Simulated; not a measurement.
# S4Sb4I4, a composed functional: a self-consistent calculation at fixed positions

Program: an electronic-structure code (development build), plane waves with its own PAW datasets. The cell is strained, with displaced atoms. It was generated, and needn't be a real material.

## Input

Lengths are in Å, energies in eV and positions fractional. Keys for the starting density, mixing and convergence are left out.

```yaml
crystal:
  lattice:
    - [8.123072, 0.164989, -0.03483]
    - [0.196166, 10.310151, 0.04129]
    - [-0.016761, 0.016712, 4.122599]
  atoms:
    - { symbol: S, position: [0.832698, 0.058696, 0.264502] }
    - { symbol: S, position: [0.180059, 0.936758, 0.779328] }
    - { symbol: S, position: [0.360048, 0.4562, 0.250489] }
    - { symbol: S, position: [0.646723, 0.544874, 0.722417] }
    - { symbol: Sb, position: [0.122037, 0.125253, 0.252429] }
    - { symbol: Sb, position: [0.890934, 0.8829, 0.746448] }
    - { symbol: Sb, position: [0.599862, 0.383359, 0.255426] }
    - { symbol: Sb, position: [0.374807, 0.630654, 0.755627] }
    - { symbol: I, position: [0.493996, 0.835576, 0.262821] }
    - { symbol: I, position: [0.492734, 0.178845, 0.75172] }
    - { symbol: I, position: [0.016224, 0.685623, 0.25674] }
    - { symbol: I, position: [0.985493, 0.333908, 0.756364] }
kpoints:
  mp_grid: { grid: [3, 2, 5], shift: [0.5, 0.5, 0.0] }
magnetization:
  spin_polarized: false
scf:
  occupations: { method: fermi_dirac }
  lower_state_search: "off"
hamiltonian:
  pseudopotentials: { kind: paw }
  xc: { exchange: r2scan, correlation: pbe }
basis:
  ecutwfc: 500
```

## Result

- Free energy: -59731.1792 eV per cell, -4977.5983 eV per atom (its zero depends on the PAW datasets)
- Energy extrapolated to zero smearing: -59731.1792 eV per cell
- Valence electrons: 152
- k-points at the start of the run: 15
- Spin: not polarised

Electrons near each atom are the smooth valence density's integral over a sphere (radii in Å: S 1.32, Sb 1.40, I 1.40). The spheres may overlap, only waves up to 11 Å⁻¹ are summed, and the values aren't ionic charges.

| Atom | Electrons |
|---|---|
| S 1 | 5.29 |
| S 2 | 5.30 |
| S 3 | 5.71 |
| S 4 | 5.45 |
| Sb 5 | 12.78 |
| Sb 6 | 12.86 |
| Sb 7 | 13.27 |
| Sb 8 | 12.89 |
| I 9 | 15.07 |
| I 10 | 15.09 |
| I 11 | 15.10 |
| I 12 | 15.07 |

Long-wave Fourier components of the smooth valence density, as its integral over the cell times exp(-iG·r), in electrons:

| h k l | d, Å | Re | Im |
|---|---|---|---|
| 0 1 0 | 10.304 | 0.70 | 0.71 |
| 1 0 0 | 8.118 | -2.11 | -3.94 |
| 1 1 0 | 6.502 | 14.4 | 1.24 |
| 1 -1 0 | 6.258 | 7.15 | -2.46 |
| 0 2 0 | 5.152 | -16.2 | 3.54 |
| 1 2 0 | 4.429 | -24.9 | 2.89 |
| 1 -2 0 | 4.274 | 20.3 | 3.03 |
| 0 0 1 | 4.122 | -1.63 | -0.10 |
| 2 0 0 | 4.059 | 48.9 | 2.50 |
| 0 1 1 | 3.838 | 9.47 | -2.42 |
| 2 1 0 | 3.828 | -21.9 | 0.32 |
| 0 1 -1 | 3.817 | -9.15 | 0.06 |
| 2 -1 0 | 3.727 | 17.5 | 2.81 |
| 1 0 -1 | 3.688 | 2.83 | -3.14 |

This state isn't known to be the ground state.
